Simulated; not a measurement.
# C8H8, PBEsol: a self-consistent calculation at fixed positions

Program: an electronic-structure code (development build), plane waves with its own PAW datasets. The cell is strained, with displaced atoms. It was generated, and needn't be a real material.

## Input

Lengths are in Å, energies in eV and positions fractional. Keys for the starting density, mixing and convergence are left out.

```yaml
crystal:
  lattice:
    - [5.938177, -0.033122, -0.01527]
    - [-0.033122, 5.937414, -0.003956]
    - [-0.01527, -0.003956, 6.103214]
  atoms:
    - { symbol: C, position: [0.063558, 0.054267, 0.069868] }
    - { symbol: C, position: [0.440515, 0.938366, 0.559222] }
    - { symbol: C, position: [0.534381, 0.443286, 0.940907] }
    - { symbol: C, position: [0.960315, 0.551801, 0.437171] }
    - { symbol: C, position: [0.948682, 0.942541, 0.961604] }
    - { symbol: C, position: [0.558018, 0.050037, 0.451082] }
    - { symbol: C, position: [0.446401, 0.547214, 0.050404] }
    - { symbol: C, position: [0.071463, 0.446618, 0.567071] }
    - { symbol: H, position: [0.160632, 0.151396, 0.155191] }
    - { symbol: H, position: [0.346093, 0.849319, 0.658206] }
    - { symbol: H, position: [0.664265, 0.345904, 0.846624] }
    - { symbol: H, position: [0.850223, 0.633142, 0.342595] }
    - { symbol: H, position: [0.848162, 0.839113, 0.850743] }
    - { symbol: H, position: [0.665685, 0.155339, 0.346407] }
    - { symbol: H, position: [0.339271, 0.649213, 0.149074] }
    - { symbol: H, position: [0.144153, 0.342071, 0.644896] }
kpoints:
  mp_grid: { grid: [3, 3, 3], shift: [0.5, 0.5, 0.5] }
magnetization:
  spin_polarized: false
scf:
  occupations: { method: fermi_dirac, width: 0.1407 }
  lower_state_search: "off"
hamiltonian:
  pseudopotentials: { kind: paw }
  xc: pbesol
basis:
  ecutwfc: 420
```

## Result

- Free energy: -2085.0391 eV per cell, -130.3149 eV per atom (its zero depends on the PAW datasets)
- Energy extrapolated to zero smearing: -2085.0391 eV per cell
- Valence electrons: 40
- k-points at the start of the run: 14
- Spin: not polarised

Electrons near each atom are the smooth valence density's integral over a sphere (radii in Å: C 1.06, H 0.66). The spheres may overlap, only waves up to 11 Å⁻¹ are summed, and the values aren't ionic charges.

| Atom | Electrons |
|---|---|
| C 1 | 4.77 |
| C 2 | 4.71 |
| C 3 | 4.91 |
| C 4 | 4.56 |
| C 5 | 4.64 |
| C 6 | 4.58 |
| C 7 | 4.97 |
| C 8 | 4.68 |
| H 9 | 1.00 |
| H 10 | 0.98 |
| H 11 | 0.77 |
| H 12 | 0.94 |
| H 13 | 0.82 |
| H 14 | 0.81 |
| H 15 | 0.85 |
| H 16 | 1.12 |

Long-wave Fourier components of the smooth valence density, as the integral over the cell of the density times exp(-iG·r), in electrons:

| h k l | d, Å | Re | Im |
|---|---|---|---|
| 0 0 1 | 6.103 | 0.19 | -0.20 |
| 1 0 0 | 5.938 | -0.04 | -1.35 |
| 0 1 0 | 5.937 | -0.21 | -0.01 |
| 1 0 -1 | 4.267 | -0.35 | 0.94 |
| 0 1 -1 | 4.259 | -0.16 | 0.47 |
| 0 1 1 | 4.253 | -0.18 | -0.57 |
| 1 0 1 | 4.245 | 0.12 | -0.90 |
| 1 -1 0 | 4.222 | 0.18 | 0.53 |
| 1 1 0 | 4.175 | 0.08 | 0.61 |
| 1 -1 -1 | 3.477 | 19.7 | -0.24 |
| 1 -1 1 | 3.468 | 19.0 | -1.20 |
| 1 1 -1 | 3.453 | 18.8 | 0.60 |
| 1 1 1 | 3.439 | 18.6 | -0.17 |
| 0 0 2 | 3.052 | 13.1 | -0.97 |

This state isn't known to be the ground state.
